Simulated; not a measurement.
# Hf4Re8, r2SCAN: a self-consistent calculation at fixed positions

Program: an electronic-structure code (development build), plane waves with its own PAW datasets. The cell is a known structure type with other elements put in, at an estimated volume. It was generated, and needn't be a real material.

## Input

Lengths are in Å, energies in eV and positions fractional. Keys for the starting density, mixing and convergence are left out.

```yaml
crystal:
  lattice:
    - [5.384026, 0.0, 0.0]
    - [-2.692013, 4.662704, 0.0]
    - [0.0, 0.0, 8.793944]
  atoms:
    - { symbol: Hf, position: [0.3333, 0.6667, 0.058] }
    - { symbol: Hf, position: [0.6666, 0.3333, 0.558] }
    - { symbol: Hf, position: [0.3333, 0.6667, 0.442] }
    - { symbol: Hf, position: [0.6667, 0.3334, 0.942] }
    - { symbol: Re, position: [0.833, 0.666, 0.25] }
    - { symbol: Re, position: [0.167, 0.833, 0.75] }
    - { symbol: Re, position: [0.334, 0.167, 0.25] }
    - { symbol: Re, position: [0.167, 0.334, 0.75] }
    - { symbol: Re, position: [0.833, 0.167, 0.25] }
    - { symbol: Re, position: [0.666, 0.833, 0.75] }
    - { symbol: Re, position: [0.0, 0.0, 0.0] }
    - { symbol: Re, position: [0.0, 0.0, 0.5] }
kpoints:
  mp_grid: { grid: [4, 4, 2], shift: [0.0, 0.0, 0.0] }
magnetization:
  spin_polarized: false
scf:
  occupations: { method: fermi_dirac }
  lower_state_search: "off"
hamiltonian:
  pseudopotentials: { kind: paw }
  xc: r2scan
basis:
  ecutwfc: 500
```

## Result

- Free energy: -149983.1038 eV per cell, -12498.5920 eV per atom (its zero depends on the PAW datasets)
- Energy extrapolated to zero smearing: -149982.9343 eV per cell
- Valence electrons: 224
- k-points at the start of the run: 14
- Spin: not polarised

Electrons near each atom are the smooth valence density's integral over a sphere (radii in Å: Hf 1.40, Re 1.40). The spheres may overlap, only waves up to 11 Å⁻¹ are summed, and the values aren't ionic charges.

| Atom | Electrons |
|---|---|
| Hf 1 | 23.79 |
| Hf 2 | 23.79 |
| Hf 3 | 23.79 |
| Hf 4 | 23.79 |
| Re 5 | 13.74 |
| Re 6 | 13.74 |
| Re 7 | 13.74 |
| Re 8 | 13.74 |
| Re 9 | 13.74 |
| Re 10 | 13.74 |
| Re 11 | 13.76 |
| Re 12 | 13.76 |

Long-wave Fourier components of the smooth valence density, as its integral over the cell times exp(-iG·r), in electrons:

| h k l | d, Å | Re | Im |
|---|---|---|---|
| 1 0 0 | 4.663 | -8.67 | -0.01 |
| 0 1 0 | 4.663 | -8.67 | 0.01 |
| 1 -1 0 | 4.663 | -8.68 | -0.01 |
| 0 0 2 | 4.397 | 18.3 | 0.00 |
| 0 1 1 | 4.120 | 6.64 | 0.00 |
| 0 1 -1 | 4.120 | -6.66 | 0.01 |
| 1 0 1 | 4.120 | -6.64 | 0.00 |
| 1 0 -1 | 4.120 | 6.66 | 0.01 |
| 1 -1 1 | 4.120 | 6.65 | 0.01 |
| 1 -1 -1 | 4.120 | -6.65 | -0.01 |
| 0 1 2 | 3.199 | -18.0 | 0.00 |
| 0 1 -2 | 3.199 | -18.0 | 0.01 |
| 1 0 2 | 3.199 | -18.0 | 0.00 |
| 1 0 -2 | 3.199 | -18.0 | -0.01 |

This state isn't known to be the ground state.
